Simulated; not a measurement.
# Ho4Tl4, PBE: a self-consistent calculation at fixed positions

Program: an electronic-structure code (development build), plane waves with its own PAW datasets. The cell is strained, with displaced atoms. It was generated, and needn't be a real material.

## Input

Lengths are in Å, energies in eV and positions fractional. Keys for the starting density, mixing and convergence are left out.

```yaml
crystal:
  lattice:
    - [3.70854, 3.755419, -3.733826]
    - [-3.692258, 3.721861, 3.71655]
    - [3.735607, -0.000497, 3.760397]
  atoms:
    - { symbol: Ho, position: [0.046884, 0.994766, 0.969034], spin: 4.0 }
    - { symbol: Ho, position: [0.495573, 0.482696, 0.944882], spin: -4.0 }
    - { symbol: Ho, position: [0.727609, 0.26987, 0.508498], spin: 4.0 }
    - { symbol: Ho, position: [0.233454, 0.753027, 0.507547], spin: -4.0 }
    - { symbol: Tl, position: [0.21676, 0.223047, 0.522587] }
    - { symbol: Tl, position: [0.724526, 0.754575, 0.458454] }
    - { symbol: Tl, position: [0.467821, 0.952834, 0.017656] }
    - { symbol: Tl, position: [0.022701, 0.485668, 0.017773] }
kpoints:
  mp_grid: { grid: [3, 3, 4], shift: [0.5, 0.0, 0.0] }
magnetization:
  spin_polarized: true
scf:
  occupations: { method: fermi_dirac }
hamiltonian:
  pseudopotentials: { kind: paw }
  xc: pbe
basis:
  ecutwfc: 420
```

## Result

- Free energy: -91056.0468 eV per cell, -11382.0059 eV per atom (its zero depends on the PAW datasets)
- Energy extrapolated to zero smearing: -91055.7690 eV per cell
- Valence electrons: 136
- k-points at the start of the run: 19
- Spin: collinear
- Total spin moment of the cell: about 0.0 μB

Electrons near each atom are the smooth valence density's integral over a sphere (radii in Å: Ho 1.40, Tl 1.40). The spheres may overlap, only waves up to 11 Å⁻¹ are summed, and the values aren't ionic charges. The spin moments are the program's own, from other spheres that don't overlap.

| Atom | Electrons | Spin moment, μB |
|---|---|---|
| Ho 1 | 18.99 | 3.44 |
| Ho 2 | 18.94 | -3.44 |
| Ho 3 | 18.89 | 3.44 |
| Ho 4 | 18.96 | -3.45 |
| Tl 5 | 11.52 | 0.00 |
| Tl 6 | 11.43 | 0.00 |
| Tl 7 | 11.49 | 0.00 |
| Tl 8 | 11.45 | 0.00 |

Long-wave Fourier components of the smooth valence density, as its integral over the cell times exp(-iG·r), in electrons:

| h k l | d, Å | Re | Im |
|---|---|---|---|
| 1 0 0 | 6.109 | -0.81 | -9.64 |
| 0 1 0 | 6.073 | -0.11 | 1.13 |
| 0 0 1 | 5.300 | -1.01 | 7.71 |
| 1 -1 0 | 5.250 | -0.09 | -8.21 |
| 1 0 -1 | 4.011 | -3.94 | -5.92 |
| 0 1 1 | 4.001 | 4.65 | -1.58 |
| 1 0 1 | 3.996 | 4.35 | -9.70 |
| 0 1 -1 | 3.986 | -3.99 | 2.80 |
| 1 -1 -1 | 3.743 | 23.3 | -6.69 |
| 1 1 0 | 3.739 | 28.5 | -8.27 |
| 1 -1 1 | 3.718 | 28.0 | 8.19 |
| 2 -1 0 | 3.178 | -0.49 | -3.43 |
| 1 -2 0 | 3.162 | 5.36 | -0.84 |
| 1 1 -1 | 3.055 | -1.31 | -13.5 |

This state isn't known to be the ground state. An open f shell has many self-consistent states, and a run often ends in a higher one.
